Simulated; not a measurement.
# CrO, r2SCAN: a self-consistent calculation at fixed positions

Program: an electronic-structure code (development build), plane waves with its own PAW datasets. The system is an isolated atom, molecule or cluster in a periodic box.

## Input

Lengths are in Å, energies in eV and positions fractional. Keys for the starting density, mixing and convergence are left out.

```yaml
crystal:
  lattice:
    - [10.021197, 0.0, 0.0]
    - [0.0, 11.13699, 0.0]
    - [0.0, 0.0, 14.41609]
  atoms:
    - { symbol: Cr, position: [0.545776, 0.173559, 0.908721] }
    - { symbol: O, position: [0.491196, 0.276174, 0.084399] }
kpoints:
  mp_grid: { grid: [1, 1, 1], shift: [0.0, 0.0, 0.0] }
magnetization:
  spin_polarized: false
scf:
  occupations: { method: fermi_dirac }
  lower_state_search: "off"
hamiltonian:
  pseudopotentials: { kind: paw }
  xc: r2scan
basis:
  ecutwfc: 500
```

## Result

- Free energy: -3937.5189 eV per cell, -1968.7595 eV per atom (its zero depends on the PAW datasets)
- Energy extrapolated to zero smearing: -3937.3790 eV per cell
- Valence electrons: 20
- k-points at the start of the run: 1
- Spin: not polarised

Electrons near each atom are the smooth valence density's integral over a sphere (radii in Å: Cr 1.40, O 0.95). The spheres may overlap, only waves up to 11 Å⁻¹ are summed, and the values aren't ionic charges.

| Atom | Electrons |
|---|---|
| Cr 1 | 12.49 |
| O 2 | 5.20 |

Long-wave Fourier components of the smooth valence density, as its integral over the cell times exp(-iG·r), in electrons:

| h k l | d, Å | Re | Im |
|---|---|---|---|
| 0 0 1 | 14.416 | 16.7 | 3.89 |
| 0 1 0 | 11.137 | 4.95 | -17.8 |
| 1 0 0 | 10.021 | -18.7 | 3.30 |
| 0 1 1 | 8.813 | 7.15 | -11.2 |
| 0 1 -1 | 8.813 | 1.04 | -18.5 |
| 1 0 1 | 8.228 | -17.6 | -0.74 |
| 1 0 -1 | 8.228 | -13.5 | 6.21 |
| 1 1 0 | 7.449 | -1.73 | 18.3 |
| 1 -1 0 | 7.449 | -7.33 | -15.0 |
| 0 0 2 | 7.208 | 8.24 | 6.10 |
| 1 1 1 | 6.618 | -4.97 | 13.7 |
| 1 1 -1 | 6.618 | 2.12 | 16.9 |
| 1 -1 1 | 6.618 | -4.18 | -17.7 |
| 1 -1 -1 | 6.618 | -7.95 | -7.30 |

This state isn't known to be the ground state.
